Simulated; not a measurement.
# Mg3Sb2, PBE: a self-consistent calculation at fixed positions

Program: an electronic-structure code (development build), plane waves with its own PAW datasets. The cell is strained, with displaced atoms. It was generated, and needn't be a real material.

## Input

Lengths are in Å, energies in eV and positions fractional. Keys for the starting density, mixing and convergence are left out.

```yaml
crystal:
  lattice:
    - [4.527739, 0.065393, 0.020455]
    - [-2.207238, 4.08895, -0.003736]
    - [0.032339, 0.011851, 7.405468]
  atoms:
    - { symbol: Mg, position: [0.322623, 0.663357, 0.642306] }
    - { symbol: Mg, position: [0.668806, 0.335956, 0.3691] }
    - { symbol: Sb, position: [0.34017, 0.678693, 0.23499] }
    - { symbol: Sb, position: [0.676056, 0.341904, 0.774565] }
    - { symbol: Mg, position: [0.000251, 0.991755, 0.993336] }
kpoints:
  mp_grid: { grid: [5, 5, 3], shift: [0.5, 0.5, 0.0] }
magnetization:
  spin_polarized: false
scf:
  occupations: { method: methfessel_paxton, width: 0.0447 }
  lower_state_search: "off"
hamiltonian:
  pseudopotentials: { kind: paw }
  xc: pbe
basis:
  ecutwfc: 420
```

## Result

- Free energy: -18742.1970 eV per cell, -3748.4394 eV per atom (its zero depends on the PAW datasets)
- Energy extrapolated to zero smearing: -18742.1970 eV per cell
- Valence electrons: 60
- k-points at the start of the run: 38
- Spin: not polarised

Electrons near each atom are the smooth valence density's integral over a sphere (radii in Å: Mg 1.40, Sb 1.40). The spheres may overlap, only waves up to 11 Å⁻¹ are summed, and the values aren't ionic charges.

| Atom | Electrons |
|---|---|
| Mg 1 | 8.88 |
| Mg 2 | 8.87 |
| Sb 3 | 13.22 |
| Sb 4 | 13.24 |
| Mg 5 | 8.66 |

Long-wave Fourier components of the smooth valence density, as its integral over the cell times exp(-iG·r), in electrons:

| h k l | d, Å | Re | Im |
|---|---|---|---|
| 0 0 1 | 7.405 | 0.51 | 0.69 |
| 0 1 0 | 4.120 | -11.2 | 1.11 |
| 1 0 0 | 4.015 | -10.3 | 0.35 |
| 1 -1 0 | 3.921 | -11.5 | -0.78 |
| 0 0 2 | 3.703 | -14.8 | 2.03 |
| 0 1 1 | 3.605 | 19.2 | -0.70 |
| 0 1 -1 | 3.596 | 3.54 | 1.32 |
| 1 0 1 | 3.544 | 3.52 | 1.70 |
| 1 0 -1 | 3.516 | 18.1 | -1.02 |
| 1 -1 1 | 3.474 | 18.5 | -0.29 |
| 1 -1 -1 | 3.456 | 3.97 | -0.62 |
| 0 1 2 | 2.758 | 30.4 | -1.33 |
| 0 1 -2 | 2.750 | 0.61 | -1.01 |
| 1 0 2 | 2.735 | 0.07 | 0.56 |

This state isn't known to be the ground state.
